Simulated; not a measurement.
# Rh3Cr3As3, PBE: a self-consistent calculation at fixed positions

Program: an electronic-structure code (development build), plane waves with its own PAW datasets. The cell is strained, with displaced atoms. It was generated, and needn't be a real material.

## Input

Lengths are in Å, energies in eV and positions fractional. Keys for the starting density, mixing and convergence are left out.

```yaml
crystal:
  lattice:
    - [6.327376, -0.146797, 0.207151]
    - [-3.290818, 5.751401, -0.188436]
    - [0.120643, -0.057068, 3.757528]
  atoms:
    - { symbol: Rh, position: [0.261969, 0.983288, 0.950826] }
    - { symbol: Rh, position: [0.76528, 0.738296, 0.038517] }
    - { symbol: Rh, position: [0.001212, 0.249292, 0.010303] }
    - { symbol: Cr, position: [0.579701, 0.003255, 0.502133] }
    - { symbol: Cr, position: [0.441892, 0.39441, 0.531508] }
    - { symbol: Cr, position: [0.028134, 0.629293, 0.543374] }
    - { symbol: As, position: [0.019566, 0.036791, 0.485311] }
    - { symbol: As, position: [0.306462, 0.630767, 0.003007] }
    - { symbol: As, position: [0.683936, 0.329067, 0.951659] }
kpoints:
  mp_grid: { grid: [4, 3, 5], shift: [0.0, 0.5, 0.0] }
magnetization:
  spin_polarized: false
scf:
  occupations: { method: fermi_dirac }
  lower_state_search: "off"
hamiltonian:
  pseudopotentials: { kind: paw }
  xc: pbe
basis:
  ecutwfc: 420
```

## Result

- Free energy: -43909.5241 eV per cell, -4878.8360 eV per atom (its zero depends on the PAW datasets)
- Energy extrapolated to zero smearing: -43909.2756 eV per cell
- Valence electrons: 138
- k-points at the start of the run: 31
- Spin: not polarised

Electrons near each atom are the smooth valence density's integral over a sphere (radii in Å: Rh 1.40, Cr 1.40, As 1.40). The spheres may overlap, only waves up to 11 Å⁻¹ are summed, and the values aren't ionic charges.

| Atom | Electrons |
|---|---|
| Rh 1 | 16.57 |
| Rh 2 | 16.40 |
| Rh 3 | 16.73 |
| Cr 4 | 13.23 |
| Cr 5 | 13.26 |
| Cr 6 | 13.36 |
| As 7 | 14.65 |
| As 8 | 14.50 |
| As 9 | 14.59 |

Long-wave Fourier components of the smooth valence density, as its integral over the cell times exp(-iG·r), in electrons:

| h k l | d, Å | Re | Im |
|---|---|---|---|
| 0 1 0 | 5.672 | 5.39 | -2.31 |
| 1 -1 0 | 5.623 | 2.14 | -4.75 |
| 1 0 0 | 5.416 | 7.96 | -2.66 |
| 0 0 1 | 3.751 | 16.1 | 7.30 |
| 1 -2 0 | 3.309 | -0.31 | -0.80 |
| 1 -1 1 | 3.227 | 3.46 | -3.41 |
| 1 1 0 | 3.183 | 10.0 | -1.36 |
| 0 1 -1 | 3.169 | -11.4 | 3.19 |
| 2 -1 0 | 3.156 | 10.1 | 10.4 |
| 1 0 1 | 3.145 | 5.73 | -1.60 |
| 0 1 1 | 3.089 | -4.27 | -0.56 |
| 1 0 -1 | 3.025 | -2.25 | 3.70 |
| 1 -1 -1 | 3.023 | -13.2 | 9.25 |
| 0 2 0 | 2.836 | 2.87 | -5.96 |

This state isn't known to be the ground state.
